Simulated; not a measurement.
# SO4Cr, a composed functional: a self-consistent calculation at fixed positions

Program: an electronic-structure code (development build), plane waves with its own PAW datasets. The cell is a known structure type with other elements put in, at an estimated volume. It was generated, and needn't be a real material.

## Input

Lengths are in Å, energies in eV and positions fractional. Keys for the starting density, mixing and convergence are left out.

```yaml
crystal:
  lattice:
    - [0.0, 3.56748355, 3.56748355]
    - [3.56748355, 0.0, 3.56748355]
    - [3.56748355, 3.56748355, 0.0]
  atoms:
    - { symbol: S, position: [0.0, 0.0, 0.0] }
    - { symbol: O, position: [0.88, 0.88, 0.88] }
    - { symbol: O, position: [0.88, 0.88, 0.36] }
    - { symbol: O, position: [0.36, 0.88, 0.88] }
    - { symbol: O, position: [0.88, 0.36, 0.88] }
    - { symbol: Cr, position: [0.75, 0.75, 0.75], spin: 3.0 }
kpoints:
  mp_grid: { grid: [3, 3, 3], shift: [0, 0, 0] }
magnetization:
  spin_polarized: true
scf:
  occupations: { method: fermi_dirac, width: 0.0686 }
hamiltonian:
  pseudopotentials: { kind: paw }
  xc:
    exchange: pbe
    correlation: pbe
    exx: { coeff: 0.112, omega: 0.317 }
basis:
  ecutwfc: 420
```

## Result

The hybrid ran on the mesh above. Its free energy and density were then corrected to a 5×5×5 mesh, by adding the change that a PBE run showed between the two meshes.

- Free energy: -6539.7065 eV per cell, -1089.9511 eV per atom (its zero depends on the PAW datasets)
- Valence electrons: 44
- k-points at the start of the run: 4
- Spin: collinear
- Total spin moment of the cell: about 3.5 μB

Electrons near each atom are the smooth valence density's integral over a sphere (radii in Å: S 1.32, O 0.95, Cr 1.40). The spheres may overlap, only waves up to 11 Å⁻¹ are summed, and the values aren't ionic charges. The spin moments are the program's own, from other spheres that don't overlap.

| Atom | Electrons | Spin moment, μB |
|---|---|---|
| S 1 | 10.09 | 0.13 |
| O 2 | 6.20 | 0.05 |
| O 3 | 6.20 | 0.05 |
| O 4 | 6.20 | 0.05 |
| O 5 | 6.20 | 0.05 |
| Cr 6 | 17.65 | 2.14 |

Long-wave Fourier components of the smooth valence density, as its integral over the cell times exp(-iG·r), in electrons:

| h k l | d, Å | Re | Im |
|---|---|---|---|
| 0 1 0 | 4.119 | 11.5 | 17.7 |
| 1 0 0 | 4.119 | 11.5 | 17.7 |
| 0 0 1 | 4.119 | 11.5 | 17.7 |
| 1 1 1 | 4.119 | 11.5 | -17.7 |
| 0 1 1 | 3.567 | -6.17 | 0.00 |
| 1 0 1 | 3.567 | -6.17 | 0.00 |
| 1 1 0 | 3.567 | -6.17 | 0.00 |
| 1 -1 0 | 2.523 | 9.94 | 0.00 |
| 0 1 -1 | 2.523 | 9.94 | 0.00 |
| 1 0 -1 | 2.523 | 9.94 | 0.00 |
| 1 1 2 | 2.523 | 9.94 | 0.00 |
| 1 2 1 | 2.523 | 9.94 | 0.00 |
| 2 1 1 | 2.523 | 9.94 | 0.00 |
| 0 1 2 | 2.151 | -3.56 | -2.38 |

This state isn't known to be the ground state.
